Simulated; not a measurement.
# AlNi2, PBE: a self-consistent calculation at fixed positions

Program: an electronic-structure code (development build), plane waves with its own PAW datasets. The cell is a crystal's, with a point defect. It was generated, and needn't be a real material.

## Input

Lengths are in Å, energies in eV and positions fractional. Keys for the starting density, mixing and convergence are left out.

```yaml
crystal:
  lattice:
    - [5.715177, 0.052461, -0.048508]
    - [0.026231, 2.86094, 0.002462]
    - [-0.024254, 0.002462, 2.931339]
  atoms:
    - { symbol: Al, position: [0.498824, 0.993079, 0.987739] }
    - { symbol: Ni, position: [0.246601, 0.430914, 0.433792] }
    - { symbol: Ni, position: [0.769978, 0.515651, 0.527816] }
kpoints:
  mp_grid: { grid: [3, 6, 6], shift: [0.0, 0.5, 0.0] }
magnetization:
  spin_polarized: false
scf:
  occupations: { method: fermi_dirac, width: 0.0318 }
  lower_state_search: "off"
hamiltonian:
  pseudopotentials: { kind: paw }
  xc: pbe
basis:
  ecutwfc: 420
```

## Result

- Free energy: -12216.6801 eV per cell, -4072.2267 eV per atom (its zero depends on the PAW datasets)
- Energy extrapolated to zero smearing: -12216.6777 eV per cell
- Valence electrons: 39
- k-points at the start of the run: 54
- Spin: not polarised

Electrons near each atom are the smooth valence density's integral over a sphere (radii in Å: Al 1.40, Ni 1.38). The spheres may overlap, only waves up to 11 Å⁻¹ are summed, and the values aren't ionic charges.

| Atom | Electrons |
|---|---|
| Al 1 | 2.42 |
| Ni 2 | 17.44 |
| Ni 3 | 17.35 |

Long-wave Fourier components of the smooth valence density, as its integral over the cell times exp(-iG·r), in electrons:

| h k l | d, Å | Re | Im |
|---|---|---|---|
| 1 0 0 | 5.714 | 0.48 | -0.14 |
| 0 0 1 | 2.931 | -25.0 | -3.07 |
| 0 1 0 | 2.861 | -24.8 | -4.27 |
| 2 0 0 | 2.857 | -25.7 | 2.76 |
| 1 0 -1 | 2.626 | 5.42 | -0.97 |
| 1 0 1 | 2.590 | -9.13 | -0.63 |
| 1 1 0 | 2.577 | -8.37 | -0.95 |
| 1 -1 0 | 2.539 | 4.64 | -1.08 |
| 2 0 -1 | 2.063 | 20.6 | -4.73 |
| 0 1 1 | 2.049 | 17.2 | 5.13 |
| 0 1 -1 | 2.045 | 21.2 | 1.01 |
| 2 1 0 | 2.040 | 19.5 | 1.24 |
| 2 0 1 | 2.029 | 19.2 | 0.31 |
| 2 -1 0 | 2.003 | 19.9 | -5.59 |

This state isn't known to be the ground state.
